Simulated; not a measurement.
# Na4O8Co2Ge2, PBE: a self-consistent calculation at fixed positions

Program: an electronic-structure code (development build), plane waves with its own PAW datasets. The cell matches entry 1530341 of the Crystallography Open Database, at 0.988 times its volume per atom.

## Input

Lengths are in Å, energies in eV and positions fractional. Keys for the starting density, mixing and convergence are left out.

```yaml
crystal:
  lattice:
    - [5.303548, 0.0, 0.0]
    - [-0.001016, 7.145199, 0.0]
    - [0.0, 0.0, 5.580428]
  atoms:
    - { symbol: Na, position: [0.4842, 0.2504, 0.3212] }
    - { symbol: Na, position: [0.9842, 0.7504, 0.6788] }
    - { symbol: O, position: [0.9246, 0.2229, 0.3818] }
    - { symbol: O, position: [0.4246, 0.7229, 0.6182] }
    - { symbol: O, position: [0.4215, 0.5471, 0.1547] }
    - { symbol: O, position: [0.9215, 0.0471, 0.8453] }
    - { symbol: O, position: [0.3664, 0.9518, 0.2047] }
    - { symbol: O, position: [0.8664, 0.4518, 0.7953] }
    - { symbol: Na, position: [0.9967, 0.4862, 0.1804] }
    - { symbol: Na, position: [0.4967, 0.9862, 0.8196] }
    - { symbol: Co, position: [0.0, 0.0, 0.1855] }
    - { symbol: Co, position: [0.5, 0.5, 0.8145] }
    - { symbol: O, position: [0.8346, 0.7733, 0.2925] }
    - { symbol: O, position: [0.3346, 0.2733, 0.7075] }
    - { symbol: Ge, position: [0.0061, 0.2451, 0.6845] }
    - { symbol: Ge, position: [0.5061, 0.7451, 0.3155] }
kpoints:
  mp_grid: { grid: [4, 3, 3], shift: [0.5, 0.0, 0.0] }
magnetization:
  spin_polarized: false
scf:
  occupations: { method: fermi_dirac }
  lower_state_search: "off"
hamiltonian:
  pseudopotentials: { kind: paw }
  xc: pbe
basis:
  ecutwfc: 420
```

## Result

- Free energy: -29328.0144 eV per cell, -1833.0009 eV per atom (its zero depends on the PAW datasets)
- Energy extrapolated to zero smearing: -29327.6323 eV per cell
- Valence electrons: 146
- k-points at the start of the run: 12
- Spin: not polarised

Electrons near each atom are the smooth valence density's integral over a sphere (radii in Å: Na 1.40, O 0.95, Co 1.39, Ge 1.40). The spheres may overlap, only waves up to 11 Å⁻¹ are summed, and the values aren't ionic charges.

| Atom | Electrons |
|---|---|
| Na 1 | 8.41 |
| Na 2 | 8.41 |
| O 3 | 5.75 |
| O 4 | 5.75 |
| O 5 | 5.76 |
| O 6 | 5.76 |
| O 7 | 5.73 |
| O 8 | 5.73 |
| Na 9 | 8.50 |
| Na 10 | 8.50 |
| Co 11 | 16.87 |
| Co 12 | 16.87 |
| O 13 | 5.75 |
| O 14 | 5.75 |
| Ge 15 | 15.12 |
| Ge 16 | 15.12 |

Long-wave Fourier components of the smooth valence density, as its integral over the cell times exp(-iG·r), in electrons:

| h k l | d, Å | Re | Im |
|---|---|---|---|
| 0 0 1 | 5.580 | 0.47 | 0.00 |
| 0 1 1 | 4.398 | 14.5 | -16.3 |
| 0 1 -1 | 4.398 | -14.5 | 16.3 |
| 1 -1 0 | 4.259 | 21.7 | 16.4 |
| 1 1 0 | 4.258 | 16.1 | -18.3 |
| 1 0 1 | 3.844 | 0.10 | -3.19 |
| 1 0 -1 | 3.844 | -0.10 | 3.19 |
| 0 2 0 | 3.573 | 3.75 | 0.91 |
| 1 -1 1 | 3.386 | 4.53 | -5.01 |
| 1 -1 -1 | 3.386 | 4.53 | -5.01 |
| 1 1 1 | 3.385 | 7.10 | 4.08 |
| 1 1 -1 | 3.385 | 7.10 | 4.08 |
| 0 2 1 | 3.009 | 43.9 | 1.53 |
| 0 2 -1 | 3.009 | 43.9 | 1.53 |

This state isn't known to be the ground state.
